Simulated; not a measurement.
# Y2Sc2O8, r2SCAN: a self-consistent calculation at fixed positions

Program: an electronic-structure code (development build), plane waves with its own PAW datasets. The cell is a known structure type with other elements put in, at an estimated volume. It was generated, and needn't be a real material.

## Input

Lengths are in Å, energies in eV and positions fractional. Keys for the starting density, mixing and convergence are left out.

```yaml
crystal:
  lattice:
    - [-0.515393, 0.0, 5.144569]
    - [5.575339, 0.0, 0.0]
    - [2.529973, 5.679755, 2.572284]
  atoms:
    - { symbol: "Y", position: [0.88264, 0.13264, 0.23472] }
    - { symbol: "Y", position: [0.11736, 0.86736, 0.76528] }
    - { symbol: Sc, position: [0.34936, 0.59936, 0.30128] }
    - { symbol: Sc, position: [0.65064, 0.40064, 0.69872] }
    - { symbol: O, position: [0.49997, 0.29667, 0.43606] }
    - { symbol: O, position: [0.06397, 0.76727, 0.43606] }
    - { symbol: O, position: [0.50003, 0.70333, 0.56394] }
    - { symbol: O, position: [0.93603, 0.23273, 0.56394] }
    - { symbol: O, position: [0.78232, 0.44552, 0.91276] }
    - { symbol: O, position: [0.30492, 0.14172, 0.91276] }
    - { symbol: O, position: [0.21768, 0.55448, 0.08724] }
    - { symbol: O, position: [0.69508, 0.85828, 0.08724] }
kpoints:
  mp_grid: { grid: [4, 4, 3], shift: [0.0, 0.0, 0.0] }
magnetization:
  spin_polarized: false
scf:
  occupations: { method: fermi_dirac, width: 0.0179 }
  lower_state_search: "off"
hamiltonian:
  pseudopotentials: { kind: paw }
  xc: r2scan
basis:
  ecutwfc: 500
```

## Result

- Free energy: -16559.7296 eV per cell, -1379.9775 eV per atom (its zero depends on the PAW datasets)
- Energy extrapolated to zero smearing: -16559.7195 eV per cell
- Valence electrons: 92
- k-points at the start of the run: 26
- Spin: not polarised

Electrons near each atom are the smooth valence density's integral over a sphere (radii in Å: Y 1.40, Sc 1.40, O 0.95). The spheres may overlap, only waves up to 11 Å⁻¹ are summed, and the values aren't ionic charges.

| Atom | Electrons |
|---|---|
| Y 1 | 8.67 |
| Y 2 | 8.67 |
| Sc 3 | 10.71 |
| Sc 4 | 10.71 |
| O 5 | 5.61 |
| O 6 | 5.60 |
| O 7 | 5.61 |
| O 8 | 5.60 |
| O 9 | 5.63 |
| O 10 | 5.63 |
| O 11 | 5.63 |
| O 12 | 5.63 |

Long-wave Fourier components of the smooth valence density, as its integral over the cell times exp(-iG·r), in electrons:

| h k l | d, Å | Re | Im |
|---|---|---|---|
| 0 0 1 | 5.680 | -5.53 | 0.00 |
| 0 1 0 | 4.985 | -8.81 | 0.00 |
| 0 1 1 | 4.985 | 8.81 | 0.00 |
| 1 0 1 | 4.686 | -0.90 | 0.00 |
| 1 0 0 | 4.686 | -0.90 | 0.00 |
| 1 -1 1 | 3.257 | 25.5 | 0.00 |
| 1 -1 -1 | 3.257 | -25.5 | 0.00 |
| 0 1 -1 | 3.127 | -1.66 | 0.00 |
| 0 1 2 | 3.127 | 1.66 | 0.00 |
| 1 0 2 | 3.050 | 7.09 | 0.00 |
| 1 0 -1 | 3.050 | 7.09 | 0.00 |
| 1 1 2 | 3.039 | -22.4 | 0.00 |
| 1 1 0 | 3.039 | 22.4 | 0.00 |
| 0 0 2 | 2.840 | 0.77 | 0.00 |

This state isn't known to be the ground state.
